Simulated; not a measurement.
# HfPd3, HSE06: a self-consistent calculation at fixed positions

Program: an electronic-structure code (development build), plane waves with its own PAW datasets. The cell is a known structure type with other elements put in, at an estimated volume. It was generated, and needn't be a real material.

## Input

Lengths are in Å, energies in eV and positions fractional. Keys for the starting density, mixing and convergence are left out.

```yaml
crystal:
  lattice:
    - [3.953513, 0.0, 0.0]
    - [0.0, 3.953513, 0.0]
    - [0.0, 0.0, 3.953513]
  atoms:
    - { symbol: Hf, position: [0.0, 0.0, 0.0] }
    - { symbol: Pd, position: [0.0, 0.5, 0.5] }
    - { symbol: Pd, position: [0.5, 0.0, 0.5] }
    - { symbol: Pd, position: [0.5, 0.5, 0.0] }
kpoints:
  mp_grid: { grid: [3, 3, 3], shift: [0, 0, 0] }
magnetization:
  spin_polarized: false
scf:
  occupations: { method: fermi_dirac, width: 0.0853 }
hamiltonian:
  pseudopotentials: { kind: paw }
  xc: hse06
basis:
  ecutwfc: 420
```

## Result

The hybrid ran on the mesh above. Its free energy and density were then corrected to a 5×5×5 mesh, by adding the change that a PBE run showed between the two meshes.

- Free energy: -36651.3774 eV per cell, -9162.8443 eV per atom (its zero depends on the PAW datasets)
- Valence electrons: 80
- k-points at the start of the run: 4
- Spin: not polarised

Electrons near each atom are the smooth valence density's integral over a sphere (radii in Å: Hf 1.40, Pd 1.40). The spheres may overlap, only waves up to 11 Å⁻¹ are summed, and the values aren't ionic charges.

| Atom | Electrons |
|---|---|
| Hf 1 | 23.96 |
| Pd 2 | 17.58 |
| Pd 3 | 17.58 |
| Pd 4 | 17.58 |

Long-wave Fourier components of the smooth valence density, as its integral over the cell times exp(-iG·r), in electrons:

| h k l | d, Å | Re | Im |
|---|---|---|---|
| 0 0 1 | 3.954 | 6.16 | 0.00 |
| 0 1 0 | 3.954 | 6.16 | 0.00 |
| 1 0 0 | 3.954 | 6.16 | 0.00 |
| 0 1 1 | 2.796 | 5.48 | 0.00 |
| 0 1 -1 | 2.796 | 5.48 | 0.00 |
| 1 0 1 | 2.796 | 5.48 | 0.00 |
| 1 0 -1 | 2.796 | 5.48 | 0.00 |
| 1 1 0 | 2.796 | 5.48 | 0.00 |
| 1 -1 0 | 2.796 | 5.48 | 0.00 |
| 1 1 1 | 2.283 | 40.5 | 0.00 |
| 1 1 -1 | 2.283 | 40.5 | 0.00 |
| 1 -1 1 | 2.283 | 40.5 | 0.00 |
| 1 -1 -1 | 2.283 | 40.5 | 0.00 |
| 0 0 2 | 1.977 | 33.7 | 0.00 |

This state isn't known to be the ground state.
